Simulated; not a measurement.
# Pr2Mn4Si4, r2SCAN: a self-consistent calculation at fixed positions

Program: an electronic-structure code (development build), plane waves with its own PAW datasets. The cell matches entry 1008544 of the Crystallography Open Database, at 0.995 times its volume per atom.

## Input

Lengths are in Å, energies in eV and positions fractional. Keys for the starting density, mixing and convergence are left out.

```yaml
crystal:
  lattice:
    - [0.0, 0.0, 10.52900396]
    - [-4.01276033, 4.01276033, 0.0]
    - [2.00638016, 2.00638016, -5.26450198]
  atoms:
    - { symbol: Pr, position: [0.0, 0.0, 0.0], spin: 2.0 }
    - { symbol: Pr, position: [0.5, 0.5, 0.0], spin: -2.0 }
    - { symbol: Mn, position: [0.0, 0.75, 0.5], spin: 4.5 }
    - { symbol: Mn, position: [0.5, 0.25, 0.5], spin: -4.5 }
    - { symbol: Mn, position: [0.0, 0.25, 0.5], spin: 4.5 }
    - { symbol: Mn, position: [0.5, 0.75, 0.5], spin: -4.5 }
    - { symbol: Si, position: [0.3799, 0.0, 0.0] }
    - { symbol: Si, position: [0.8799, 0.5, 0.0] }
    - { symbol: Si, position: [0.1201, 0.5, 0.0] }
    - { symbol: Si, position: [0.6201, 0.0, 0.0] }
kpoints:
  mp_grid: { grid: [4, 3, 6], shift: [0.5, 0.5, 0.5] }
magnetization:
  spin_polarized: true
scf:
  occupations: { method: fermi_dirac }
hamiltonian:
  pseudopotentials: { kind: paw }
  xc: r2scan
basis:
  ecutwfc: 500
```

## Result

- Free energy: -32075.8149 eV per cell, -3207.5815 eV per atom (its zero depends on the PAW datasets)
- Energy extrapolated to zero smearing: -32075.6834 eV per cell
- Valence electrons: 102
- k-points at the start of the run: 36 (the crystal's symmetry wasn't imposed)
- Spin: collinear
- Total spin moment of the cell: about 0.0 μB

Electrons near each atom are the smooth valence density's integral over a sphere (radii in Å: Pr 1.40, Mn 1.40, Si 1.40). The spheres may overlap, only waves up to 11 Å⁻¹ are summed, and the values aren't ionic charges. The spin moments are the program's own, from other spheres that don't overlap.

| Atom | Electrons | Spin moment, μB |
|---|---|---|
| Pr 1 | 10.48 | 2.12 |
| Pr 2 | 10.48 | -2.12 |
| Mn 3 | 14.61 | -3.19 |
| Mn 4 | 14.61 | -3.19 |
| Mn 5 | 14.61 | 3.19 |
| Mn 6 | 14.61 | 3.19 |
| Si 7 | 3.72 | 0.00 |
| Si 8 | 3.72 | 0.00 |
| Si 9 | 3.72 | 0.00 |
| Si 10 | 3.72 | 0.00 |

Long-wave Fourier components of the smooth valence density, as its integral over the cell times exp(-iG·r), in electrons:

| h k l | d, Å | Re | Im |
|---|---|---|---|
| 2 0 -1 | 5.264 | -32.7 | 0.00 |
| 1 1 0 | 3.750 | 9.42 | 0.00 |
| 1 1 -1 | 3.750 | 9.40 | 0.00 |
| 1 -1 0 | 3.750 | 9.40 | 0.00 |
| 1 -1 -1 | 3.750 | 9.42 | 0.00 |
| 0 2 0 | 2.837 | -26.2 | 0.00 |
| 0 0 1 | 2.837 | -26.2 | 0.00 |
| 3 1 -2 | 2.642 | 11.1 | 0.00 |
| 3 1 -1 | 2.642 | 11.2 | 0.00 |
| 3 -1 -2 | 2.642 | 11.1 | 0.00 |
| 3 -1 -1 | 2.642 | 11.1 | 0.00 |
| 4 0 -2 | 2.632 | 44.0 | 0.00 |
| 2 2 -1 | 2.498 | 44.8 | 0.00 |
| 2 -2 -1 | 2.498 | 44.8 | 0.00 |

This state isn't known to be the ground state. An open f shell has many self-consistent states, and a run often ends in a higher one.
